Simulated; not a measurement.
# ScRb2Cl5Br, PBE: a self-consistent calculation at fixed positions

Program: an electronic-structure code (development build), plane waves with its own PAW datasets. The cell is a crystal's, with a point defect. It was generated, and needn't be a real material.

## Input

Lengths are in Å, energies in eV and positions fractional. Keys for the starting density, mixing and convergence are left out.

```yaml
crystal:
  lattice:
    - [-0.038227, 5.24304, 5.266801]
    - [5.057382, 0.053974, 5.174601]
    - [5.006142, 5.0996, 0.105213]
  atoms:
    - { symbol: Sc, position: [0.980777, 0.977616, 0.042933] }
    - { symbol: Rb, position: [0.2234, 0.27345, 0.251191] }
    - { symbol: Rb, position: [0.737252, 0.768894, 0.740999] }
    - { symbol: Cl, position: [0.783501, 0.290902, 0.185817] }
    - { symbol: Cl, position: [0.192449, 0.789149, 0.244053] }
    - { symbol: Cl, position: [0.249184, 0.747737, 0.76832] }
    - { symbol: Cl, position: [0.726498, 0.263146, 0.752247] }
    - { symbol: Br, position: [0.286488, 0.216192, 0.758902] }
    - { symbol: Cl, position: [0.766025, 0.756967, 0.283649] }
kpoints:
  mp_grid: { grid: [3, 3, 3], shift: [0.5, 0.0, 0.5] }
magnetization:
  spin_polarized: false
scf:
  occupations: { method: gaussian, width: 0.1416 }
  lower_state_search: "off"
hamiltonian:
  pseudopotentials: { kind: paw }
  xc: pbe
basis:
  ecutwfc: 420
```

## Result

- Free energy: -16865.8901 eV per cell, -1873.9878 eV per atom (its zero depends on the PAW datasets)
- Energy extrapolated to zero smearing: -16865.8358 eV per cell
- Valence electrons: 71
- k-points at the start of the run: 14
- Spin: not polarised

Electrons near each atom are the smooth valence density's integral over a sphere (radii in Å: Sc 1.40, Rb 1.40, Cl 1.28, Br 1.40). The spheres may overlap, only waves up to 11 Å⁻¹ are summed, and the values aren't ionic charges.

| Atom | Electrons |
|---|---|
| Sc 1 | 9.98 |
| Rb 2 | 7.44 |
| Rb 3 | 7.45 |
| Cl 4 | 6.21 |
| Cl 5 | 6.34 |
| Cl 6 | 6.16 |
| Cl 7 | 6.12 |
| Br 8 | 5.97 |
| Cl 9 | 6.28 |

Long-wave Fourier components of the smooth valence density, as its integral over the cell times exp(-iG·r), in electrons:

| h k l | d, Å | Re | Im |
|---|---|---|---|
| 1 0 0 | 6.016 | 11.5 | 1.84 |
| 1 1 1 | 5.956 | 11.6 | -0.03 |
| 0 1 0 | 5.877 | 9.57 | 1.77 |
| 0 0 1 | 5.798 | 10.6 | -2.16 |
| 1 1 0 | 5.165 | 6.33 | 1.86 |
| 1 0 1 | 5.141 | 6.29 | -8.93 |
| 0 1 1 | 5.050 | 6.01 | -2.24 |
| 2 1 1 | 3.716 | 10.3 | 0.67 |
| 1 -1 0 | 3.635 | 8.23 | -3.16 |
| 1 2 1 | 3.617 | 9.66 | 2.17 |
| 1 0 -1 | 3.606 | 9.21 | 8.07 |
| 0 1 -1 | 3.576 | 7.85 | -1.00 |
| 1 1 2 | 3.571 | 7.38 | -5.95 |
| 2 0 1 | 3.144 | 4.13 | -0.53 |

This state isn't known to be the ground state.
